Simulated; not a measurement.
# Co2Se2, r2SCAN with spin-orbit coupling: a self-consistent calculation at fixed positions

Program: an electronic-structure code (development build), plane waves with its own PAW datasets. The cell is a known structure type with other elements put in, then strained and with its atoms displaced. It was generated, and needn't be a real material.

## Input

Lengths are in Å, energies in eV and positions fractional. Keys for the starting density, mixing and convergence are left out.

```yaml
crystal:
  lattice:
    - [2.001464, 3.414746, 0.019671]
    - [-1.966223, 3.3944, -0.003234]
    - [0.037467, 0.015523, 6.410468]
  atoms:
    - { symbol: Co, position: [0.656744, 0.682322, 0.992152], spin: 3, spin_axis: [0.00584, 0.00242, 0.99998] }
    - { symbol: Co, position: [0.33337, 0.325871, 0.497493], spin: -3, spin_axis: [0.00584, 0.00242, 0.99998] }
    - { symbol: Se, position: [0.654165, 0.666724, 0.37171] }
    - { symbol: Se, position: [0.350861, 0.333272, 0.874291] }
kpoints:
  mp_grid: { grid: [5, 5, 3], shift: [0.5, 0.0, 0.0] }
magnetization:
  noncollinear: true
  spin_orbit: true
scf:
  occupations: { method: cold, width: 0.027 }
hamiltonian:
  pseudopotentials: { kind: paw_fr }
  xc: r2scan
basis:
  ecutwfc: 500
```

## Result

- Free energy: -21210.9679 eV per cell, -5302.7420 eV per atom (its zero depends on the PAW datasets)
- Energy extrapolated to zero smearing: -21210.9679 eV per cell
- Valence electrons: 66
- k-points at the start of the run: 75
- Spin: spinor wavefunctions
- Total spin moment of the cell: about (0.0, 0.0, 0.0) μB

Electrons near each atom are the smooth valence density's integral over a sphere (radii in Å: Co 1.39, Se 1.40). The spheres may overlap, only waves up to 11 Å⁻¹ are summed, and the values aren't ionic charges. The spin moments are the program's own, under a smooth weight round each atom that overlaps its neighbours', so an atom can show some of a neighbour's spin and they needn't add up to the total.

| Atom | Electrons | Spin moment (x, y, z), μB |
|---|---|---|
| Co 1 | 16.35 | 0.01, 0.01, 2.28 |
| Co 2 | 16.33 | -0.01, -0.01, -2.28 |
| Se 3 | 15.25 | 0.00, 0.00, -0.11 |
| Se 4 | 15.26 | 0.00, 0.00, 0.11 |

Long-wave Fourier components of the smooth valence density, as the integral over the cell of the density times exp(-iG·r), in electrons:

| h k l | d, Å | Re | Im |
|---|---|---|---|
| 0 0 1 | 6.410 | 0.15 | 0.36 |
| 1 0 0 | 3.443 | -27.7 | -0.22 |
| 0 1 0 | 3.413 | -23.3 | 0.30 |
| 1 1 0 | 3.404 | -24.0 | 0.08 |
| 0 0 2 | 3.205 | 25.1 | 24.5 |
| 1 0 1 | 3.049 | 11.3 | 8.44 |
| 0 1 -1 | 3.022 | -12.4 | 9.38 |
| 1 0 -1 | 3.018 | -13.0 | 9.17 |
| 1 1 1 | 3.013 | -13.3 | -7.18 |
| 0 1 1 | 3.003 | 13.3 | 9.15 |
| 1 1 -1 | 3.001 | 13.8 | -7.29 |
| 1 0 2 | 2.361 | -12.0 | -11.9 |
| 0 1 -2 | 2.345 | -8.54 | 9.53 |
| 1 1 2 | 2.339 | -10.9 | -7.97 |

This state isn't known to be the ground state.
